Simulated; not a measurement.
# ScTi3O, LDA with spin-orbit coupling: a self-consistent calculation at fixed positions

Program: an electronic-structure code (development build), plane waves with its own PAW datasets. The cell is a known structure type with other elements put in, at an estimated volume. It was generated, and needn't be a real material.

## Input

Lengths are in Å, energies in eV and positions fractional. Keys for the starting density, mixing and convergence are left out.

```yaml
crystal:
  lattice:
    - [4.22420344, 0.0, 0.0]
    - [0.0, 4.22420344, 0.0]
    - [0.0, 0.0, 4.22420344]
  atoms:
    - { symbol: Sc, position: [0.0, 0.0, 0.0] }
    - { symbol: Ti, position: [0.0, 0.5, 0.5], spin: 1, spin_axis: [0.0, 0.0, 1.0] }
    - { symbol: Ti, position: [0.5, 0.0, 0.5], spin: 1, spin_axis: [0.0, 0.0, 1.0] }
    - { symbol: Ti, position: [0.5, 0.5, 0.0], spin: 1, spin_axis: [0.0, 0.0, 1.0] }
    - { symbol: O, position: [0.5, 0.5, 0.5] }
kpoints:
  mp_grid: { grid: [4, 4, 4], shift: [0.5, 0.5, 0.5] }
magnetization:
  noncollinear: true
  spin_orbit: true
scf:
  occupations: { method: cold, width: 0.1597 }
hamiltonian:
  pseudopotentials: { kind: paw_fr }
  xc: lda
basis:
  ecutwfc: 420
```

## Result

- Free energy: -9998.4521 eV per cell, -1999.6904 eV per atom (its zero depends on the PAW datasets)
- Energy extrapolated to zero smearing: -9998.4382 eV per cell
- Valence electrons: 53
- k-points at the start of the run: 6
- Spin: spinor wavefunctions
- Total spin moment of the cell: about (0.0, 0.0, 0.1) μB

Electrons near each atom are the smooth valence density's integral over a sphere (radii in Å: Sc 1.40, Ti 1.40, O 0.95). The spheres may overlap, only waves up to 11 Å⁻¹ are summed, and the values aren't ionic charges. The spin moments are the program's own, under a smooth weight round each atom that overlaps its neighbours', so an atom can show some of a neighbour's spin and they needn't add up to the total.

| Atom | Electrons | Spin moment (x, y, z), μB |
|---|---|---|
| Sc 1 | 9.77 | 0.00, 0.00, 0.01 |
| Ti 2 | 11.12 | 0.00, 0.00, 0.01 |
| Ti 3 | 11.12 | 0.00, 0.00, 0.01 |
| Ti 4 | 11.12 | 0.00, 0.00, 0.01 |
| O 5 | 5.75 | 0.00, 0.00, 0.00 |

Long-wave Fourier components of the smooth valence density, as its integral over the cell times exp(-iG·r), in electrons:

| h k l | d, Å | Re | Im |
|---|---|---|---|
| 0 0 1 | 4.224 | -6.03 | 0.00 |
| 0 1 0 | 4.224 | -6.03 | 0.00 |
| 1 0 0 | 4.224 | -6.03 | 0.00 |
| 0 1 1 | 2.987 | 3.34 | 0.00 |
| 0 1 -1 | 2.987 | 3.34 | 0.00 |
| 1 0 1 | 2.987 | 3.34 | 0.00 |
| 1 0 -1 | 2.987 | 3.34 | 0.00 |
| 1 1 0 | 2.987 | 3.34 | 0.00 |
| 1 -1 0 | 2.987 | 3.34 | 0.00 |
| 1 1 1 | 2.439 | 19.5 | 0.00 |
| 1 1 -1 | 2.439 | 19.5 | 0.00 |
| 1 -1 1 | 2.439 | 19.5 | 0.00 |
| 1 -1 -1 | 2.439 | 19.5 | 0.00 |
| 0 0 2 | 2.112 | 23.1 | 0.00 |

This state isn't known to be the ground state.
